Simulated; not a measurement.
# HgPd, PBE: a self-consistent calculation at fixed positions

Program: an electronic-structure code (development build), plane waves with its own PAW datasets. The cell is a known structure type with other elements put in, then strained and with its atoms displaced. It was generated, and needn't be a real material.

## Input

Lengths are in Å, energies in eV and positions fractional. Keys for the starting density, mixing and convergence are left out.

```yaml
crystal:
  lattice:
    - [0.00277, 2.462169, 2.444961]
    - [2.516663, -0.010551, 2.458282]
    - [2.512389, 2.471216, -0.006277]
  atoms:
    - { symbol: Hg, position: [0.946441, 0.988491, 0.022502] }
    - { symbol: Pd, position: [0.534442, 0.523054, 0.431514] }
kpoints:
  mp_grid: { grid: [6, 6, 6], shift: [0.0, 0.0, 0.0] }
magnetization:
  spin_polarized: false
scf:
  occupations: { method: fermi_dirac }
  lower_state_search: "off"
hamiltonian:
  pseudopotentials: { kind: paw }
  xc: pbe
basis:
  ecutwfc: 420
```

## Result

- Free energy: -20783.2830 eV per cell, -10391.6415 eV per atom (its zero depends on the PAW datasets)
- Energy extrapolated to zero smearing: -20783.2722 eV per cell
- Valence electrons: 38
- k-points at the start of the run: 112
- Spin: not polarised

Electrons near each atom are the smooth valence density's integral over a sphere (radii in Å: Hg 1.40, Pd 1.40). The spheres may overlap, only waves up to 11 Å⁻¹ are summed, and the values aren't ionic charges.

| Atom | Electrons |
|---|---|
| Hg 1 | 19.38 |
| Pd 2 | 18.11 |

Long-wave Fourier components of the smooth valence density, as its integral over the cell times exp(-iG·r), in electrons:

| h k l | d, Å | Re | Im |
|---|---|---|---|
| 0 1 0 | 2.874 | 0.83 | 2.50 |
| 0 0 1 | 2.868 | 1.66 | -6.40 |
| 1 1 1 | 2.858 | 0.34 | 2.39 |
| 1 0 0 | 2.853 | 0.34 | 6.37 |
| 0 1 1 | 2.513 | 20.0 | 2.07 |
| 1 0 1 | 2.472 | 19.6 | 4.07 |
| 1 1 0 | 2.455 | 18.4 | 0.63 |
| 1 -1 0 | 1.763 | 12.0 | 1.19 |
| 1 1 2 | 1.762 | 11.4 | 3.66 |
| 1 2 1 | 1.758 | 11.8 | 1.60 |
| 1 0 -1 | 1.754 | 10.2 | -0.77 |
| 0 1 -1 | 1.749 | 10.9 | -1.93 |
| 2 1 1 | 1.735 | 10.7 | 2.55 |
| 0 2 1 | 1.512 | 0.12 | -0.55 |

This state isn't known to be the ground state.
